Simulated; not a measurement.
# Sr2Cd2, a composed functional: a self-consistent calculation at fixed positions

Program: an electronic-structure code (development build), plane waves with its own PAW datasets. The cell is strained, with displaced atoms. It was generated, and needn't be a real material.

## Input

Lengths are in Å, energies in eV and positions fractional. Keys for the starting density, mixing and convergence are left out.

```yaml
crystal:
  lattice:
    - [3.983484, -0.009154, -3.958456]
    - [-0.060731, 3.948143, -0.051577]
    - [4.028135, -0.112308, 4.003108]
  atoms:
    - { symbol: Sr, position: [0.068905, 0.604081, 0.531533] }
    - { symbol: Sr, position: [0.492646, 0.616249, 0.070592] }
    - { symbol: Cd, position: [0.057395, 0.036176, 0.950754] }
    - { symbol: Cd, position: [0.500169, 0.934414, 0.476337] }
kpoints:
  mp_grid: { grid: [2, 3, 2], shift: [0, 0, 0] }
magnetization:
  spin_polarized: false
scf:
  occupations: { method: fermi_dirac, width: 0.0159 }
hamiltonian:
  pseudopotentials: { kind: paw }
  xc:
    exchange: hjs_pbesol
    correlation: pbesol
    exx: { coeff: 0.287, omega: 0.189 }
basis:
  ecutwfc: 420
```

## Result

The hybrid ran on the mesh above. Its free energy and density were then corrected to a 3×5×3 mesh, by adding the change that a PBEsol run showed between the two meshes.

- Free energy: -23442.9519 eV per cell, -5860.7380 eV per atom (its zero depends on the PAW datasets)
- Valence electrons: 60
- k-points at the start of the run: 8
- Spin: not polarised

Electrons near each atom are the smooth valence density's integral over a sphere (radii in Å: Sr 1.40, Cd 1.40). The spheres may overlap, only waves up to 11 Å⁻¹ are summed, and the values aren't ionic charges.

| Atom | Electrons |
|---|---|
| Sr 1 | 8.11 |
| Sr 2 | 8.13 |
| Cd 3 | 18.78 |
| Cd 4 | 18.88 |

Long-wave Fourier components of the smooth valence density, as its integral over the cell times exp(-iG·r), in electrons:

| h k l | d, Å | Re | Im |
|---|---|---|---|
| 0 0 1 | 5.676 | -1.26 | 0.99 |
| 1 0 0 | 5.616 | -1.82 | -9.79 |
| 1 0 1 | 4.004 | 20.9 | 7.49 |
| 1 0 -1 | 3.980 | 16.7 | -13.6 |
| 0 1 0 | 3.946 | 20.4 | 10.5 |
| 0 1 -1 | 3.302 | -1.82 | -11.8 |
| 1 -1 0 | 3.233 | -0.16 | 6.09 |
| 1 1 0 | 3.224 | 0.32 | -12.3 |
| 0 1 1 | 3.181 | 3.44 | -5.52 |
| 1 -1 1 | 2.854 | 33.7 | 0.38 |
| 1 1 -1 | 2.839 | 27.4 | -11.1 |
| 0 0 2 | 2.838 | 29.5 | 6.42 |
| 2 0 0 | 2.808 | 29.2 | -11.3 |
| 1 1 1 | 2.769 | 25.9 | -4.40 |

This state isn't known to be the ground state.
